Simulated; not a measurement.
# HfSi, r2SCAN: a self-consistent calculation at fixed positions

Program: an electronic-structure code (development build), plane waves with its own PAW datasets. The cell is a known structure type with other elements put in, then strained and with its atoms displaced. It was generated, and needn't be a real material.

## Input

Lengths are in Å, energies in eV and positions fractional. Keys for the starting density, mixing and convergence are left out.

```yaml
crystal:
  lattice:
    - [0.006627, 2.488347, 2.558349]
    - [2.576926, 0.012828, 2.552148]
    - [2.561379, 2.466599, 0.028375]
  atoms:
    - { symbol: Hf, position: [0.493775, 0.499695, 0.513965] }
    - { symbol: Si, position: [0.994993, 0.002006, 0.024121] }
kpoints:
  mp_grid: { grid: [6, 6, 6], shift: [0.0, 0.0, 0.5] }
magnetization:
  spin_polarized: false
scf:
  occupations: { method: fermi_dirac }
  lower_state_search: "off"
hamiltonian:
  pseudopotentials: { kind: paw }
  xc: r2scan
basis:
  ecutwfc: 500
```

## Result

- Free energy: -16372.8412 eV per cell, -8186.4206 eV per atom (its zero depends on the PAW datasets)
- Energy extrapolated to zero smearing: -16372.8336 eV per cell
- Valence electrons: 30
- k-points at the start of the run: 108
- Spin: not polarised

Electrons near each atom are the smooth valence density's integral over a sphere (radii in Å: Hf 1.40, Si 1.40). The spheres may overlap, only waves up to 11 Å⁻¹ are summed, and the values aren't ionic charges.

| Atom | Electrons |
|---|---|
| Hf 1 | 24.40 |
| Si 2 | 4.07 |

Long-wave Fourier components of the smooth valence density, as its integral over the cell times exp(-iG·r), in electrons:

| h k l | d, Å | Re | Im |
|---|---|---|---|
| 1 1 1 | 2.934 | -16.1 | 0.65 |
| 1 0 0 | 2.924 | -16.0 | -0.64 |
| 0 1 0 | 2.914 | -16.0 | -0.05 |
| 0 0 1 | 2.890 | -15.9 | 1.33 |
| 0 1 1 | 2.566 | 16.1 | -1.44 |
| 1 1 0 | 2.541 | 16.0 | 0.64 |
| 1 0 1 | 2.471 | 15.5 | -0.80 |
| 1 2 1 | 1.813 | 10.6 | -0.47 |
| 1 0 -1 | 1.798 | 10.4 | 1.32 |
| 2 1 1 | 1.784 | 10.3 | -0.07 |
| 1 -1 0 | 1.783 | 10.3 | 0.38 |
| 1 1 2 | 1.776 | 10.2 | -1.36 |
| 0 1 -1 | 1.759 | 10.1 | 0.90 |
| 1 2 2 | 1.544 | -8.46 | 1.16 |

This state isn't known to be the ground state.
